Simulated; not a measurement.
# TiS2, PBE: a self-consistent calculation at fixed positions

Program: an electronic-structure code (development build), plane waves with its own PAW datasets. The cell is strained, with displaced atoms. It was generated, and needn't be a real material.

## Input

Lengths are in Å, energies in eV and positions fractional. Keys for the starting density, mixing and convergence are left out.

```yaml
crystal:
  lattice:
    - [3.430272, 0.038483, -0.031694]
    - [-1.681809, 3.060577, 0.012734]
    - [-0.053097, -0.006022, 5.631031]
  atoms:
    - { symbol: Ti, position: [0.972572, 0.99526, 0.022515] }
    - { symbol: S, position: [0.323113, 0.639543, 0.248853] }
    - { symbol: S, position: [0.65444, 0.326134, 0.752313] }
kpoints:
  mp_grid: { grid: [6, 6, 3], shift: [0.0, 0.5, 0.5] }
magnetization:
  spin_polarized: false
scf:
  occupations: { method: fermi_dirac }
  lower_state_search: "off"
hamiltonian:
  pseudopotentials: { kind: paw }
  xc: pbe
basis:
  ecutwfc: 420
```

## Result

- Free energy: -4307.5323 eV per cell, -1435.8441 eV per atom (its zero depends on the PAW datasets)
- Energy extrapolated to zero smearing: -4307.5270 eV per cell
- Valence electrons: 24
- k-points at the start of the run: 54
- Spin: not polarised

Electrons near each atom are the smooth valence density's integral over a sphere (radii in Å: Ti 1.40, S 1.32). The spheres may overlap, only waves up to 11 Å⁻¹ are summed, and the values aren't ionic charges.

| Atom | Electrons |
|---|---|
| Ti 1 | 11.00 |
| S 2 | 5.41 |
| S 3 | 5.26 |

Long-wave Fourier components of the smooth valence density, as its integral over the cell times exp(-iG·r), in electrons:

| h k l | d, Å | Re | Im |
|---|---|---|---|
| 0 0 1 | 5.630 | 10.0 | -1.38 |
| 0 1 0 | 3.079 | 4.33 | -0.11 |
| 1 0 0 | 3.025 | 4.45 | 1.05 |
| 1 -1 0 | 2.968 | 4.80 | 1.13 |
| 0 0 2 | 2.815 | 1.95 | -1.90 |
| 0 1 -1 | 2.704 | 2.86 | 0.70 |
| 0 1 1 | 2.700 | 10.0 | -0.34 |
| 1 0 -1 | 2.684 | 9.81 | 2.26 |
| 1 0 1 | 2.645 | 2.87 | -0.03 |
| 1 -1 -1 | 2.643 | 2.49 | 1.97 |
| 1 -1 1 | 2.609 | 9.87 | -0.12 |
| 0 1 -2 | 2.079 | 5.69 | 1.62 |
| 1 0 -2 | 2.079 | 5.66 | 2.33 |
| 0 1 2 | 2.076 | 6.09 | -1.17 |

This state isn't known to be the ground state.
